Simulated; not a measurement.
# AlN, a composed functional: a self-consistent calculation at fixed positions

Program: an electronic-structure code (development build), plane waves with its own PAW datasets. The cell is a known structure type with other elements put in, at an estimated volume. It was generated, and needn't be a real material.

## Input

Lengths are in Å, energies in eV and positions fractional. Keys for the starting density, mixing and convergence are left out.

```yaml
crystal:
  lattice:
    - [0.0, 2.118005, 2.118005]
    - [2.118005, 0.0, 2.118005]
    - [2.118005, 2.118005, 0.0]
  atoms:
    - { symbol: Al, position: [0.0, 0.0, 0.0] }
    - { symbol: "N", position: [0.5, 0.5, 0.5] }
kpoints:
  mp_grid: { grid: [7, 7, 7], shift: [0.0, 0.0, 0.0] }
magnetization:
  spin_polarized: false
scf:
  occupations: { method: fermi_dirac }
  lower_state_search: "off"
hamiltonian:
  pseudopotentials: { kind: paw }
  xc: { exchange: r2scan, correlation: pbesol }
basis:
  ecutwfc: 500
```

## Result

- Free energy: -931.2586 eV per cell, -465.6293 eV per atom (its zero depends on the PAW datasets)
- Energy extrapolated to zero smearing: -931.2586 eV per cell
- Valence electrons: 8
- k-points at the start of the run: 20
- Spin: not polarised

Electrons near each atom are the smooth valence density's integral over a sphere (radii in Å: Al 1.40, N 1.02). The spheres may overlap, only waves up to 11 Å⁻¹ are summed, and the values aren't ionic charges.

| Atom | Electrons |
|---|---|
| Al 1 | 2.66 |
| N 2 | 5.10 |

Long-wave Fourier components of the smooth valence density, as its integral over the cell times exp(-iG·r), in electrons:

| h k l | d, Å | Re | Im |
|---|---|---|---|
| 0 1 0 | 2.446 | -2.82 | 0.00 |
| 1 0 0 | 2.446 | -2.82 | 0.00 |
| 1 1 1 | 2.446 | -2.82 | 0.00 |
| 0 0 1 | 2.446 | -2.82 | 0.00 |
| 0 1 1 | 2.118 | 2.27 | 0.00 |
| 1 0 1 | 2.118 | 2.27 | 0.00 |
| 1 1 0 | 2.118 | 2.27 | 0.00 |
| 0 1 -1 | 1.498 | 0.84 | 0.00 |
| 1 0 -1 | 1.498 | 0.84 | 0.00 |
| 1 1 2 | 1.498 | 0.84 | 0.00 |
| 1 -1 0 | 1.498 | 0.84 | 0.00 |
| 1 2 1 | 1.498 | 0.84 | 0.00 |
| 2 1 1 | 1.498 | 0.84 | 0.00 |
| 0 1 2 | 1.277 | -0.58 | 0.00 |

This state isn't known to be the ground state.
